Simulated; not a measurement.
# TiSbNi, HSE06 with spin-orbit coupling: a self-consistent calculation at fixed positions

Program: an electronic-structure code (development build), plane waves with its own PAW datasets. The cell is strained, with displaced atoms. It was generated, and needn't be a real material.

## Input

Lengths are in Å, energies in eV and positions fractional. Keys for the starting density, mixing and convergence are left out.

```yaml
crystal:
  lattice:
    - [-0.02044, 2.878321, 2.855652]
    - [2.912279, 0.001616, 2.833597]
    - [2.92656, 2.870547, -0.012665]
  atoms:
    - { symbol: Ti, position: [0.267813, 0.303392, 0.233766], spin: 1, spin_axis: [0.7139, 0.70024, -0.00309] }
    - { symbol: Sb, position: [0.585156, 0.430536, 0.516587] }
    - { symbol: Ni, position: [0.010827, 0.033121, 0.016069], spin: 2, spin_axis: [0.7139, 0.70024, -0.00309] }
kpoints:
  mp_grid: { grid: [3, 3, 3], shift: [0, 0, 0] }
magnetization:
  noncollinear: true
  spin_orbit: true
scf:
  occupations: { method: fermi_dirac }
hamiltonian:
  pseudopotentials: { kind: paw_fr }
  xc: hse06
basis:
  ecutwfc: 420
```

## Result

The hybrid ran on the mesh above. Its free energy and density were then corrected to a 5×5×5 mesh, by adding the change that a PBE run showed between the two meshes.

- Free energy: -14821.7969 eV per cell, -4940.5990 eV per atom (its zero depends on the PAW datasets)
- Valence electrons: 45
- k-points at the start of the run: 27
- Spin: spinor wavefunctions, with every site's spin moment under 0.01 μB

Electrons near each atom are the smooth valence density's integral over a sphere (radii in Å: Ti 1.40, Sb 1.40, Ni 1.38). The spheres may overlap, only waves up to 11 Å⁻¹ are summed, and the values aren't ionic charges.

| Atom | Electrons |
|---|---|
| Ti 1 | 11.60 |
| Sb 2 | 13.70 |
| Ni 3 | 17.95 |

Long-wave Fourier components of the smooth valence density, as its integral over the cell times exp(-iG·r), in electrons:

| h k l | d, Å | Re | Im |
|---|---|---|---|
| 1 0 0 | 3.350 | 5.16 | -3.88 |
| 0 0 1 | 3.338 | 5.46 | -8.30 |
| 1 1 1 | 3.318 | 6.54 | 4.05 |
| 0 1 0 | 3.316 | 2.66 | -14.4 |
| 0 1 1 | 2.929 | 14.2 | 0.40 |
| 1 0 1 | 2.874 | 13.0 | -7.34 |
| 1 1 0 | 2.851 | 15.0 | -1.44 |
| 1 0 -1 | 2.055 | 21.0 | -3.19 |
| 1 -1 0 | 2.054 | 18.9 | -2.41 |
| 1 1 2 | 2.049 | 20.1 | -7.95 |
| 1 2 1 | 2.031 | 18.6 | -7.61 |
| 2 1 1 | 2.027 | 18.3 | -10.7 |
| 0 1 -1 | 2.021 | 20.1 | -0.14 |
| 1 -1 -1 | 1.766 | 5.45 | 9.95 |

This state isn't known to be the ground state.
